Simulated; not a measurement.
# Br6Cr2Rb2, r2SCAN: a self-consistent calculation at fixed positions

Program: an electronic-structure code (development build), plane waves with its own PAW datasets. The cell is a known structure type with other elements put in, then strained and with its atoms displaced. It was generated, and needn't be a real material.

## Input

Lengths are in Å, energies in eV and positions fractional. Keys for the starting density, mixing and convergence are left out.

```yaml
crystal:
  lattice:
    - [3.705863, 6.387443, -0.103448]
    - [-3.78511, 6.433197, -0.036075]
    - [-0.057766, -0.069067, 6.576669]
  atoms:
    - { symbol: Br, position: [0.115451, 0.69583, 0.285928] }
    - { symbol: Br, position: [0.337302, 0.835542, 0.798927] }
    - { symbol: Br, position: [0.162083, 0.202182, 0.286532] }
    - { symbol: Br, position: [0.815337, 0.369935, 0.747492] }
    - { symbol: Br, position: [0.653114, 0.201794, 0.253487] }
    - { symbol: Br, position: [0.848671, 0.817853, 0.77428] }
    - { symbol: Cr, position: [0.983128, 0.034137, 0.998554] }
    - { symbol: Cr, position: [0.970432, 0.036634, 0.46784] }
    - { symbol: Rb, position: [0.362815, 0.367319, 0.73583] }
    - { symbol: Rb, position: [0.666121, 0.654564, 0.233406] }
kpoints:
  mp_grid: { grid: [3, 3, 3], shift: [0.5, 0.0, 0.5] }
magnetization:
  spin_polarized: false
scf:
  occupations: { method: fermi_dirac, width: 0.0207 }
  lower_state_search: "off"
hamiltonian:
  pseudopotentials: { kind: paw }
  xc: r2scan
basis:
  ecutwfc: 500
```

## Result

- Free energy: -30086.0687 eV per cell, -3008.6069 eV per atom (its zero depends on the PAW datasets)
- Energy extrapolated to zero smearing: -30086.0428 eV per cell
- Valence electrons: 88
- k-points at the start of the run: 14
- Spin: not polarised

Electrons near each atom are the smooth valence density's integral over a sphere (radii in Å: Br 1.40, Cr 1.40, Rb 1.40). The spheres may overlap, only waves up to 11 Å⁻¹ are summed, and the values aren't ionic charges.

| Atom | Electrons |
|---|---|
| Br 1 | 6.11 |
| Br 2 | 6.08 |
| Br 3 | 6.09 |
| Br 4 | 6.09 |
| Br 5 | 6.15 |
| Br 6 | 6.07 |
| Cr 7 | 12.78 |
| Cr 8 | 12.92 |
| Rb 9 | 7.44 |
| Rb 10 | 7.44 |

Long-wave Fourier components of the smooth valence density, as its integral over the cell times exp(-iG·r), in electrons:

| h k l | d, Å | Re | Im |
|---|---|---|---|
| 0 0 1 | 6.575 | 0.19 | -2.39 |
| 0 1 0 | 6.502 | 18.5 | -4.42 |
| 1 0 0 | 6.431 | 23.2 | 5.46 |
| 1 1 0 | 6.409 | 25.0 | -1.14 |
| 1 0 -1 | 4.659 | -4.09 | 5.09 |
| 1 1 -1 | 4.639 | 3.17 | -2.43 |
| 0 1 1 | 4.634 | 0.96 | 0.19 |
| 0 1 -1 | 4.612 | 1.88 | 6.29 |
| 1 1 1 | 4.541 | -2.13 | -3.04 |
| 1 0 1 | 4.538 | 1.43 | -3.09 |
| 1 -1 0 | 3.745 | 22.6 | 3.15 |
| 1 2 0 | 3.731 | 21.7 | -7.22 |
| 2 1 0 | 3.691 | 22.0 | 2.26 |
| 0 0 2 | 3.287 | -9.06 | 8.37 |

This state isn't known to be the ground state.
